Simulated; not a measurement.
# Mn4Ge4Ho4, PBE: a self-consistent calculation at fixed positions

Program: an electronic-structure code (development build), plane waves with its own PAW datasets. The cell is a slab in vacuum. It was generated, and needn't be a real material.

## Input

Lengths are in Å, energies in eV and positions fractional. Keys for the starting density, mixing and convergence are left out.

```yaml
crystal:
  lattice:
    - [6.922063, 0.0, 0.0]
    - [0.099884, 3.925759, 0.0]
    - [0.0, 0.0, 18.101136]
  atoms:
    - { symbol: Mn, position: [0.126836, 0.346219, 0.395949] }
    - { symbol: Mn, position: [0.37666, 0.747607, 0.172702] }
    - { symbol: Mn, position: [0.648597, 0.237473, 0.110821] }
    - { symbol: Mn, position: [0.850865, 0.861001, 0.326815] }
    - { symbol: Ge, position: [0.257726, 0.270072, 0.102259] }
    - { symbol: Ge, position: [0.237731, 0.76637, 0.313969] }
    - { symbol: Ge, position: [0.744717, 0.290062, 0.413548] }
    - { symbol: Ge, position: [0.721079, 0.819612, 0.194853] }
    - { symbol: Ho, position: [0.032776, 0.234859, 0.228551] }
    - { symbol: Ho, position: [0.504968, 0.776941, 0.011846] }
    - { symbol: Ho, position: [0.532759, 0.325838, 0.289001] }
    - { symbol: Ho, position: [0.977621, 0.756374, 0.073557] }
kpoints:
  mp_grid: { grid: [3, 5, 1], shift: [0.0, 0.0, 0.0] }
magnetization:
  spin_polarized: false
scf:
  occupations: { method: fermi_dirac }
  lower_state_search: "off"
hamiltonian:
  pseudopotentials: { kind: paw }
  xc: pbe
basis:
  ecutwfc: 420
```

## Result

- Free energy: -78039.1559 eV per cell, -6503.2630 eV per atom (its zero depends on the PAW datasets)
- Energy extrapolated to zero smearing: -78037.6593 eV per cell
- Valence electrons: 200
- k-points at the start of the run: 8
- Spin: not polarised

Electrons near each atom are the smooth valence density's integral over a sphere (radii in Å: Mn 1.40, Ge 1.40, Ho 1.40). The spheres may overlap, only waves up to 11 Å⁻¹ are summed, and the values aren't ionic charges.

| Atom | Electrons |
|---|---|
| Mn 1 | 14.13 |
| Mn 2 | 14.57 |
| Mn 3 | 14.51 |
| Mn 4 | 14.49 |
| Ge 5 | 13.24 |
| Ge 6 | 13.18 |
| Ge 7 | 12.83 |
| Ge 8 | 13.36 |
| Ho 9 | 19.14 |
| Ho 10 | 19.00 |
| Ho 11 | 19.12 |
| Ho 12 | 19.02 |

Long-wave Fourier components of the smooth valence density, as the integral over the cell of the density times exp(-iG·r), in electrons:

| h k l | d, Å | Re | Im |
|---|---|---|---|
| 0 0 1 | 18.101 | 35.0 | -137 |
| 0 0 2 | 9.051 | -24.6 | -15.1 |
| 1 0 0 | 6.920 | -2.79 | 5.93 |
| 1 0 1 | 6.464 | -16.0 | -8.25 |
| 1 0 -1 | 6.464 | -21.2 | 0.69 |
| 0 0 3 | 6.034 | 22.1 | -26.4 |
| 1 0 2 | 5.497 | -9.55 | 11.5 |
| 1 0 -2 | 5.497 | -2.40 | -6.41 |
| 1 0 3 | 4.548 | -2.36 | -12.2 |
| 1 0 -3 | 4.548 | -7.08 | 10.1 |
| 0 0 4 | 4.525 | -11.2 | -22.0 |
| 0 1 0 | 3.926 | 0.97 | 0.13 |
| 0 1 1 | 3.837 | 1.53 | 28.4 |
| 0 1 -1 | 3.837 | 18.3 | 31.0 |

This state isn't known to be the ground state. Spin polarisation was switched off, and a magnetic state may lie much lower.
